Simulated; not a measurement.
# Ti2Ce2Ge2, PBE: a self-consistent calculation at fixed positions

Program: an electronic-structure code (development build), plane waves with its own PAW datasets. The cell is a known structure type with other elements put in, then strained and with its atoms displaced. It was generated, and needn't be a real material.

## Input

Lengths are in Å, energies in eV and positions fractional. Keys for the starting density, mixing and convergence are left out.

```yaml
crystal:
  lattice:
    - [4.108971, 0.015044, -0.024587]
    - [0.015044, 4.199099, -0.00092]
    - [-0.047012, -0.001758, 8.014397]
  atoms:
    - { symbol: Ti, position: [0.738308, 0.226492, 0.013122] }
    - { symbol: Ti, position: [0.274983, 0.750457, 0.004021] }
    - { symbol: Ce, position: [0.241353, 0.244905, 0.6476] }
    - { symbol: Ce, position: [0.730641, 0.765831, 0.336802] }
    - { symbol: Ge, position: [0.239426, 0.247653, 0.234003] }
    - { symbol: Ge, position: [0.744021, 0.754627, 0.776703] }
kpoints:
  mp_grid: { grid: [5, 4, 3], shift: [0.5, 0.0, 0.0] }
magnetization:
  spin_polarized: false
scf:
  occupations: { method: fermi_dirac }
  lower_state_search: "off"
hamiltonian:
  pseudopotentials: { kind: paw }
  xc: pbe
basis:
  ecutwfc: 420
```

## Result

- Free energy: -26743.8651 eV per cell, -4457.3109 eV per atom (its zero depends on the PAW datasets)
- Energy extrapolated to zero smearing: -26743.5980 eV per cell
- Valence electrons: 76
- k-points at the start of the run: 31
- Spin: not polarised

Electrons near each atom are the smooth valence density's integral over a sphere (radii in Å: Ti 1.40, Ce 1.40, Ge 1.40). The spheres may overlap, only waves up to 11 Å⁻¹ are summed, and the values aren't ionic charges.

| Atom | Electrons |
|---|---|
| Ti 1 | 10.84 |
| Ti 2 | 10.83 |
| Ce 3 | 9.34 |
| Ce 4 | 9.37 |
| Ge 5 | 13.15 |
| Ge 6 | 13.07 |

Long-wave Fourier components of the smooth valence density, as its integral over the cell times exp(-iG·r), in electrons:

| h k l | d, Å | Re | Im |
|---|---|---|---|
| 0 0 1 | 8.014 | 14.1 | -1.89 |
| 0 1 0 | 4.199 | 2.84 | 0.09 |
| 1 0 0 | 4.109 | -2.24 | 0.08 |
| 0 0 2 | 4.007 | -9.15 | -0.94 |
| 0 1 -1 | 3.720 | 12.6 | 1.70 |
| 0 1 1 | 3.719 | -10.8 | 1.04 |
| 1 0 -1 | 3.674 | 9.00 | 1.42 |
| 1 0 1 | 3.639 | -12.5 | 1.17 |
| 1 1 0 | 2.947 | -14.0 | -0.91 |
| 1 -1 0 | 2.926 | 13.6 | 3.80 |
| 0 1 -2 | 2.899 | 14.0 | -0.41 |
| 0 1 2 | 2.898 | -13.2 | -0.12 |
| 1 0 -2 | 2.886 | 10.1 | 0.33 |
| 1 0 2 | 2.852 | -13.4 | -1.22 |

This state isn't known to be the ground state.
